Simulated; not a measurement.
# Sn2Mn6N2, r2SCAN +U: a self-consistent calculation at fixed positions

Program: an electronic-structure code (development build), plane waves with its own PAW datasets. The cell is strained, with displaced atoms. It was generated, and needn't be a real material.

## Input

Lengths are in Å, energies in eV and positions fractional. Keys for the starting density, mixing and convergence are left out.

```yaml
crystal:
  lattice:
    - [4.02047, -0.03277, -4.100325]
    - [0.004811, 4.063645, 0.037582]
    - [4.039229, 0.042393, 4.119085]
  atoms:
    - { symbol: Sn, position: [0.962936, 0.983541, 0.969168] }
    - { symbol: Sn, position: [0.60921, 0.028268, 0.4887] }
    - { symbol: Mn, position: [0.265395, 0.510765, 0.757128] }
    - { symbol: Mn, position: [0.813122, 0.400349, 0.212676] }
    - { symbol: Mn, position: [0.000237, 0.99944, 0.519816] }
    - { symbol: Mn, position: [0.5106, 0.953148, 0.002211] }
    - { symbol: Mn, position: [0.176652, 0.47151, 0.307118] }
    - { symbol: Mn, position: [0.7339, 0.542144, 0.713518] }
    - { symbol: "N", position: [0.977934, 0.516428, 0.519816] }
    - { symbol: "N", position: [0.477523, 0.464084, 0.000973] }
kpoints:
  mp_grid: { grid: [3, 5, 3], shift: [0.0, 0.0, 0.5] }
magnetization:
  spin_polarized: false
scf:
  occupations: { method: fermi_dirac }
  lower_state_search: "off"
hamiltonian:
  pseudopotentials: { kind: paw }
  xc: r2scan
  hubbard:
    projectors: all-electron-ortho-atomic
    sites: [{ species: Mn, l: d, u_eff: 2.05 }]
basis:
  ecutwfc: 500
```

## Result

- Free energy: -36249.0053 eV per cell, -3624.9005 eV per atom (its zero depends on the PAW datasets)
- Energy extrapolated to zero smearing: -36248.8363 eV per cell
- Valence electrons: 128
- k-points at the start of the run: 23
- Spin: not polarised

Electrons near each atom are the smooth valence density's integral over a sphere (radii in Å: Sn 1.40, Mn 1.40, N 1.02). The spheres may overlap, only waves up to 11 Å⁻¹ are summed, and the values aren't ionic charges.

| Atom | Electrons |
|---|---|
| Sn 1 | 12.52 |
| Sn 2 | 12.67 |
| Mn 3 | 14.78 |
| Mn 4 | 15.12 |
| Mn 5 | 15.21 |
| Mn 6 | 14.68 |
| Mn 7 | 15.28 |
| Mn 8 | 15.25 |
| N 9 | 5.29 |
| N 10 | 4.89 |

Eigenvalues of the Hubbard occupation matrices (for one spin):

- Mn 3 3d: 0.17 0.48 0.65 0.69 0.92
- Mn 4 3d: 0.44 0.50 0.53 0.72 0.83
- Mn 5 3d: 0.35 0.43 0.64 0.76 0.83
- Mn 6 3d: 0.36 0.44 0.57 0.69 0.90
- Mn 7 3d: 0.38 0.46 0.62 0.65 0.83
- Mn 8 3d: 0.46 0.50 0.55 0.69 0.82

Long-wave Fourier components of the smooth valence density, as its integral over the cell times exp(-iG·r), in electrons:

| h k l | d, Å | Re | Im |
|---|---|---|---|
| 0 0 1 | 5.768 | -4.14 | 4.29 |
| 1 0 0 | 5.741 | 10.9 | 11.5 |
| 1 0 -1 | 4.109 | -16.1 | 6.17 |
| 0 1 0 | 4.063 | -9.45 | -2.91 |
| 1 0 1 | 4.030 | -14.1 | -8.65 |
| 0 1 1 | 3.345 | -8.95 | 2.38 |
| 1 -1 0 | 3.334 | -6.35 | 13.8 |
| 1 1 0 | 3.299 | -1.31 | 6.34 |
| 0 1 -1 | 3.299 | 15.3 | 3.69 |
| 1 -1 -1 | 2.916 | -4.09 | -18.9 |
| 0 0 2 | 2.884 | 5.46 | -1.10 |
| 2 0 0 | 2.871 | 1.80 | -4.67 |
| 1 1 1 | 2.865 | -0.74 | -0.68 |
| 1 1 -1 | 2.863 | 4.03 | -13.1 |

This state isn't known to be the ground state.
